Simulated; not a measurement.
# FRu3, BLYP: a self-consistent calculation at fixed positions

Program: an electronic-structure code (development build), plane waves with its own PAW datasets. The cell is a known structure type with other elements put in, then strained and with its atoms displaced. It was generated, and needn't be a real material.

## Input

Lengths are in Å, energies in eV and positions fractional. Keys for the starting density, mixing and convergence are left out.

```yaml
crystal:
  lattice:
    - [3.611172, -0.026185, -0.144112]
    - [-0.026185, 3.671034, 0.004891]
    - [-0.144112, 0.004891, 3.491296]
  atoms:
    - { symbol: F, position: [0.970969, 0.976939, 0.031744] }
    - { symbol: Ru, position: [0.026104, 0.530414, 0.470927] }
    - { symbol: Ru, position: [0.500608, 0.01715, 0.539028] }
    - { symbol: Ru, position: [0.479488, 0.537194, 0.015136] }
kpoints:
  mp_grid: { grid: [5, 5, 5], shift: [0.0, 0.5, 0.5] }
magnetization:
  spin_polarized: false
scf:
  occupations: { method: fermi_dirac }
  lower_state_search: "off"
hamiltonian:
  pseudopotentials: { kind: paw }
  xc: blyp
basis:
  ecutwfc: 420
```

## Result

- Free energy: -18481.0784 eV per cell, -4620.2696 eV per atom (its zero depends on the PAW datasets)
- Energy extrapolated to zero smearing: -18480.9821 eV per cell
- Valence electrons: 55
- k-points at the start of the run: 63
- Spin: not polarised

Electrons near each atom are the smooth valence density's integral over a sphere (radii in Å: F 0.96, Ru 1.40). The spheres may overlap, only waves up to 11 Å⁻¹ are summed, and the values aren't ionic charges.

| Atom | Electrons |
|---|---|
| F 1 | 6.74 |
| Ru 2 | 15.70 |
| Ru 3 | 15.58 |
| Ru 4 | 15.77 |

Long-wave Fourier components of the smooth valence density, as its integral over the cell times exp(-iG·r), in electrons:

| h k l | d, Å | Re | Im |
|---|---|---|---|
| 0 1 0 | 3.671 | -5.05 | 4.35 |
| 1 0 0 | 3.602 | -5.51 | -2.22 |
| 0 0 1 | 3.483 | -4.81 | -1.49 |
| 1 0 -1 | 2.612 | -3.32 | 4.87 |
| 1 -1 0 | 2.589 | -3.87 | 2.12 |
| 1 1 0 | 2.553 | -2.97 | 4.47 |
| 0 1 1 | 2.529 | -2.28 | 5.08 |
| 0 1 -1 | 2.524 | -3.85 | -1.39 |
| 1 0 1 | 2.408 | -3.04 | -2.37 |
| 1 -1 -1 | 2.140 | 22.4 | 5.09 |
| 1 1 -1 | 2.116 | 21.8 | -0.37 |
| 1 -1 1 | 2.021 | 21.4 | 1.34 |
| 1 1 1 | 2.006 | 21.0 | -3.71 |
| 0 2 0 | 1.835 | 17.4 | -4.12 |

This state isn't known to be the ground state.
